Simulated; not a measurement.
# Cr4O6, a composed functional: a self-consistent calculation at fixed positions

Program: an electronic-structure code (development build), plane waves with its own PAW datasets. The cell is strained, with displaced atoms. It was generated, and needn't be a real material.

## Input

Lengths are in Å, energies in eV and positions fractional. Keys for the starting density, mixing and convergence are left out.

```yaml
crystal:
  lattice:
    - [5.29097872, -0.08281764, 0.01296338]
    - [2.96693664, 4.22948507, 0.04888779]
    - [3.01993714, 1.55008296, 4.17113226]
  atoms:
    - { symbol: Cr, position: [0.09618466, 0.10529396, 0.10172937], spin: 3.0 }
    - { symbol: Cr, position: [0.40085903, 0.39643497, 0.40153371], spin: 3.0 }
    - { symbol: Cr, position: [0.89311264, 0.90464509, 0.90144954], spin: 3.0 }
    - { symbol: Cr, position: [0.59848713, 0.60566505, 0.58661055], spin: 3.0 }
    - { symbol: O, position: [0.69111907, 0.80401701, 0.26166441] }
    - { symbol: O, position: [0.23764089, 0.70082236, 0.80309828] }
    - { symbol: O, position: [0.79259918, 0.26499811, 0.68873371] }
    - { symbol: O, position: [0.31015046, 0.18763294, 0.7559818] }
    - { symbol: O, position: [0.75501658, 0.30029839, 0.19320568] }
    - { symbol: O, position: [0.18962586, 0.7520411, 0.30436039] }
kpoints:
  mp_grid: { grid: [5, 5, 4], shift: [0.5, 0.5, 0.5] }
magnetization:
  spin_polarized: true
scf:
  occupations: { method: fermi_dirac }
hamiltonian:
  pseudopotentials: { kind: paw }
  xc: { exchange: { b88: 0.18, pbe: 0.82 }, correlation: lda }
basis:
  ecutwfc: 420
```

## Result

- Free energy: -17042.1196 eV per cell, -1704.2120 eV per atom (its zero depends on the PAW datasets)
- Energy extrapolated to zero smearing: -17042.0074 eV per cell
- Valence electrons: 92
- k-points at the start of the run: 50
- Spin: collinear, with every site's spin moment under 0.01 μB

Electrons near each atom are the smooth valence density's integral over a sphere (radii in Å: Cr 1.40, O 0.95). The spheres may overlap, only waves up to 11 Å⁻¹ are summed, and the values aren't ionic charges.

| Atom | Electrons |
|---|---|
| Cr 1 | 19.07 |
| Cr 2 | 18.46 |
| Cr 3 | 18.48 |
| Cr 4 | 19.39 |
| O 5 | 6.68 |
| O 6 | 6.47 |
| O 7 | 6.71 |
| O 8 | 6.45 |
| O 9 | 6.59 |
| O 10 | 6.60 |

Long-wave Fourier components of the smooth valence density, as its integral over the cell times exp(-iG·r), in electrons:

| h k l | d, Å | Re | Im |
|---|---|---|---|
| 1 1 1 | 4.438 | -0.94 | 0.25 |
| 0 0 1 | 4.148 | -0.95 | -0.88 |
| 1 0 0 | 4.096 | -0.17 | 0.74 |
| 0 1 0 | 3.977 | 0.44 | -0.30 |
| 1 0 1 | 3.625 | 22.7 | -0.54 |
| 0 1 1 | 3.608 | 21.9 | -0.68 |
| 1 1 0 | 3.562 | 20.7 | -0.04 |
| 1 1 2 | 2.682 | -34.7 | -2.09 |
| 2 1 1 | 2.636 | -34.8 | -0.71 |
| 1 2 1 | 2.566 | -34.3 | -0.23 |
| 1 0 -1 | 2.505 | 25.0 | -0.11 |
| 0 1 -1 | 2.455 | 24.7 | -1.24 |
| 1 -1 0 | 2.448 | 23.7 | 0.02 |
| 2 1 2 | 2.291 | -0.33 | 1.22 |

This state isn't known to be the ground state.
